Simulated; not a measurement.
# Na2N4P2, PBE: a self-consistent calculation at fixed positions

Program: an electronic-structure code (development build), plane waves with its own PAW datasets. The cell is disordered. It was generated, and needn't be a real material.

## Input

Lengths are in Å, energies in eV and positions fractional. Keys for the starting density, mixing and convergence are left out.

```yaml
crystal:
  lattice:
    - [5.275635, -1.021602, 0.058691]
    - [-0.735252, 4.421338, 0.494796]
    - [0.648674, 0.390871, 4.297003]
  atoms:
    - { symbol: Na, position: [0.550316, 0.271765, 0.579736] }
    - { symbol: Na, position: [0.159535, 0.221376, 0.171085] }
    - { symbol: "N", position: [0.628243, 0.780922, 0.71042] }
    - { symbol: "N", position: [0.245334, 0.788436, 0.979709] }
    - { symbol: "N", position: [0.491496, 0.742708, 0.198485] }
    - { symbol: "N", position: [0.929602, 0.267192, 0.768082] }
    - { symbol: P, position: [0.841851, 0.694884, 0.034101] }
    - { symbol: P, position: [0.190394, 0.716939, 0.545595] }
kpoints:
  mp_grid: { grid: [4, 5, 4], shift: [0.0, 0.5, 0.5] }
magnetization:
  spin_polarized: false
scf:
  occupations: { method: fermi_dirac }
  lower_state_search: "off"
hamiltonian:
  pseudopotentials: { kind: paw }
  xc: pbe
basis:
  ecutwfc: 420
```

## Result

- Free energy: -6009.9796 eV per cell, -751.2474 eV per atom (its zero depends on the PAW datasets)
- Energy extrapolated to zero smearing: -6009.9175 eV per cell
- Valence electrons: 48
- k-points at the start of the run: 40
- Spin: not polarised

Electrons near each atom are the smooth valence density's integral over a sphere (radii in Å: Na 1.40, N 1.02, P 1.39). The spheres may overlap, only waves up to 11 Å⁻¹ are summed, and the values aren't ionic charges.

| Atom | Electrons |
|---|---|
| Na 1 | 8.60 |
| Na 2 | 8.60 |
| N 3 | 4.49 |
| N 4 | 4.74 |
| N 5 | 4.64 |
| N 6 | 4.52 |
| P 7 | 4.63 |
| P 8 | 4.74 |

Long-wave Fourier components of the smooth valence density, as the integral over the cell of the density times exp(-iG·r), in electrons:

| h k l | d, Å | Re | Im |
|---|---|---|---|
| 1 0 0 | 4.925 | -3.38 | -3.93 |
| 0 0 1 | 4.198 | 1.78 | 1.93 |
| 0 1 0 | 4.112 | -0.01 | -1.61 |
| 1 -1 0 | 3.985 | 0.80 | 2.48 |
| 1 0 1 | 3.600 | -1.10 | -7.39 |
| 0 1 1 | 3.362 | 2.04 | 5.02 |
| 1 -1 -1 | 2.973 | -0.39 | 12.7 |
| 1 0 -1 | 2.901 | 16.0 | -3.21 |
| 1 -1 1 | 2.813 | 5.32 | -0.99 |
| 1 1 0 | 2.694 | -0.29 | -5.81 |
| 0 1 -1 | 2.642 | 1.46 | 5.94 |
| 1 1 1 | 2.615 | -7.92 | -4.18 |
| 2 -1 0 | 2.588 | 2.60 | 3.88 |
| 2 0 0 | 2.463 | 2.72 | -9.57 |

This state isn't known to be the ground state.
